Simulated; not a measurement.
# Bi3C6S6, PBE: a self-consistent calculation at fixed positions

Program: an electronic-structure code (development build), plane waves with its own PAW datasets. The cell is a known structure type with other elements put in, then strained and with its atoms displaced. It was generated, and needn't be a real material.

## Input

Lengths are in Å, energies in eV and positions fractional. Keys for the starting density, mixing and convergence are left out.

```yaml
crystal:
  lattice:
    - [9.150273, 0.0804, -0.029363]
    - [-4.505503, 7.834979, 0.041421]
    - [-0.012963, 0.013631, 4.006893]
  atoms:
    - { symbol: Bi, position: [0.495878, 0.496177, 0.513011] }
    - { symbol: Bi, position: [0.006452, 0.504125, 0.510866] }
    - { symbol: Bi, position: [0.505768, 0.002901, 0.507463] }
    - { symbol: C, position: [0.907869, 0.811272, 0.97554] }
    - { symbol: C, position: [0.10415, 0.934349, 0.993955] }
    - { symbol: C, position: [0.183917, 0.086459, 0.003536] }
    - { symbol: C, position: [0.09795, 0.180543, 0.007499] }
    - { symbol: C, position: [0.917945, 0.100501, 0.982793] }
    - { symbol: C, position: [0.824271, 0.924317, 0.997788] }
    - { symbol: S, position: [0.793557, 0.600078, 0.985418] }
    - { symbol: S, position: [0.210495, 0.797049, 0.017191] }
    - { symbol: S, position: [0.407396, 0.203, 0.007556] }
    - { symbol: S, position: [0.206731, 0.418686, 0.988634] }
    - { symbol: S, position: [0.801876, 0.196545, 0.998497] }
    - { symbol: S, position: [0.596005, 0.790235, 0.00525] }
kpoints:
  mp_grid: { grid: [3, 3, 5], shift: [0.0, 0.5, 0.0] }
magnetization:
  spin_polarized: false
scf:
  occupations: { method: fermi_dirac }
  lower_state_search: "off"
hamiltonian:
  pseudopotentials: { kind: paw }
  xc: pbe
basis:
  ecutwfc: 420
```

## Result

- Free energy: -44101.9167 eV per cell, -2940.1278 eV per atom (its zero depends on the PAW datasets)
- Energy extrapolated to zero smearing: -44101.8214 eV per cell
- Valence electrons: 105
- k-points at the start of the run: 23
- Spin: not polarised

Electrons near each atom are the smooth valence density's integral over a sphere (radii in Å: Bi 1.40, C 1.06, S 1.32). The spheres may overlap, only waves up to 11 Å⁻¹ are summed, and the values aren't ionic charges.

| Atom | Electrons |
|---|---|
| Bi 1 | 12.59 |
| Bi 2 | 12.57 |
| Bi 3 | 12.57 |
| C 4 | 4.25 |
| C 5 | 4.65 |
| C 6 | 5.02 |
| C 7 | 4.42 |
| C 8 | 4.70 |
| C 9 | 4.35 |
| S 10 | 5.62 |
| S 11 | 5.29 |
| S 12 | 5.45 |
| S 13 | 5.33 |
| S 14 | 5.63 |
| S 15 | 5.39 |

Long-wave Fourier components of the smooth valence density, as its integral over the cell times exp(-iG·r), in electrons:

| h k l | d, Å | Re | Im |
|---|---|---|---|
| 1 0 0 | 7.972 | -0.99 | -1.03 |
| 0 1 0 | 7.874 | -0.45 | -0.37 |
| 1 -1 0 | 7.851 | -0.21 | 0.96 |
| 1 1 0 | 4.588 | -10.6 | 0.89 |
| 2 -1 0 | 4.574 | -11.3 | 0.74 |
| 1 -2 0 | 4.519 | -10.6 | -0.03 |
| 0 0 1 | 4.007 | 9.41 | 2.62 |
| 2 0 0 | 3.986 | 20.9 | -0.75 |
| 0 2 0 | 3.937 | 22.6 | -2.28 |
| 2 -2 0 | 3.925 | 21.4 | -1.72 |
| 1 0 -1 | 3.583 | 19.4 | -0.50 |
| 1 -1 -1 | 3.582 | 19.1 | -0.42 |
| 0 1 1 | 3.581 | 18.7 | -1.26 |
| 1 0 1 | 3.577 | 17.5 | 0.07 |

This state isn't known to be the ground state.
